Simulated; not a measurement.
# CaTmO2, r2SCAN with spin-orbit coupling: a self-consistent calculation at fixed positions

Program: an electronic-structure code (development build), plane waves with its own PAW datasets. The cell is a known structure type with other elements put in, at an estimated volume. It was generated, and needn't be a real material.

## Input

Lengths are in Å, energies in eV and positions fractional. Keys for the starting density, mixing and convergence are left out.

```yaml
crystal:
  lattice:
    - [1.547517, 2.680378, 0.0]
    - [-1.547517, 2.680378, 0.0]
    - [0.0, -1.786919, 5.712357]
  atoms:
    - { symbol: Ca, position: [0.0, 0.0, 0.0] }
    - { symbol: Tm, position: [0.5, 0.5, 0.5], spin: 2, spin_axis: [0.0, -0.29855, 0.95439] }
    - { symbol: O, position: [0.228, 0.228, 0.684] }
    - { symbol: O, position: [0.772, 0.772, 0.316] }
kpoints:
  mp_grid: { grid: [7, 7, 3], shift: [0.5, 0.5, 0.5] }
magnetization:
  noncollinear: true
  spin_orbit: true
scf:
  occupations: { method: fermi_dirac }
hamiltonian:
  pseudopotentials: { kind: paw_fr }
  xc: r2scan
basis:
  ecutwfc: 500
```

## Result

- Free energy: -15863.0640 eV per cell, -3965.7660 eV per atom (its zero depends on the PAW datasets)
- Energy extrapolated to zero smearing: -15863.0321 eV per cell
- Valence electrons: 45
- k-points at the start of the run: 44
- Spin: spinor wavefunctions
- Total spin moment of the cell: about (0.0, -0.3, 1.1) μB

Electrons near each atom are the smooth valence density's integral over a sphere (radii in Å: Ca 1.40, Tm 1.40, O 0.95). The spheres may overlap, only waves up to 11 Å⁻¹ are summed, and the values aren't ionic charges. The spin moments are the program's own, under a smooth weight round each atom that overlaps its neighbours', so an atom can show some of a neighbour's spin and they needn't add up to the total.

| Atom | Electrons | Spin moment (x, y, z), μB |
|---|---|---|
| Ca 1 | 8.75 | 0.00, 0.07, -0.23 |
| Tm 2 | 21.93 | 0.00, -0.49, 1.55 |
| O 3 | 5.91 | 0.00, -0.02, 0.07 |
| O 4 | 5.91 | 0.00, -0.02, 0.07 |

Long-wave Fourier components of the smooth valence density, as its integral over the cell times exp(-iG·r), in electrons:

| h k l | d, Å | Re | Im |
|---|---|---|---|
| 0 0 1 | 5.712 | -16.5 | 0.00 |
| 0 0 2 | 2.856 | 14.8 | 0.00 |
| 0 1 0 | 2.648 | -8.37 | 0.00 |
| 1 0 0 | 2.648 | -8.37 | 0.00 |
| 1 1 -1 | 2.648 | -8.37 | 0.00 |
| 0 1 -1 | 2.558 | 11.3 | 0.00 |
| 1 0 -1 | 2.558 | 11.3 | 0.00 |
| 1 1 0 | 2.558 | 11.3 | 0.00 |
| 1 1 -2 | 2.272 | 23.4 | 0.00 |
| 0 1 1 | 2.272 | 23.4 | 0.00 |
| 1 0 1 | 2.272 | 23.4 | 0.00 |
| 0 1 -2 | 2.111 | -4.04 | 0.00 |
| 1 0 -2 | 2.111 | -4.04 | 0.00 |
| 1 1 1 | 2.111 | -4.03 | 0.00 |

This state isn't known to be the ground state. An open f shell has many self-consistent states, and a run often ends in a higher one.
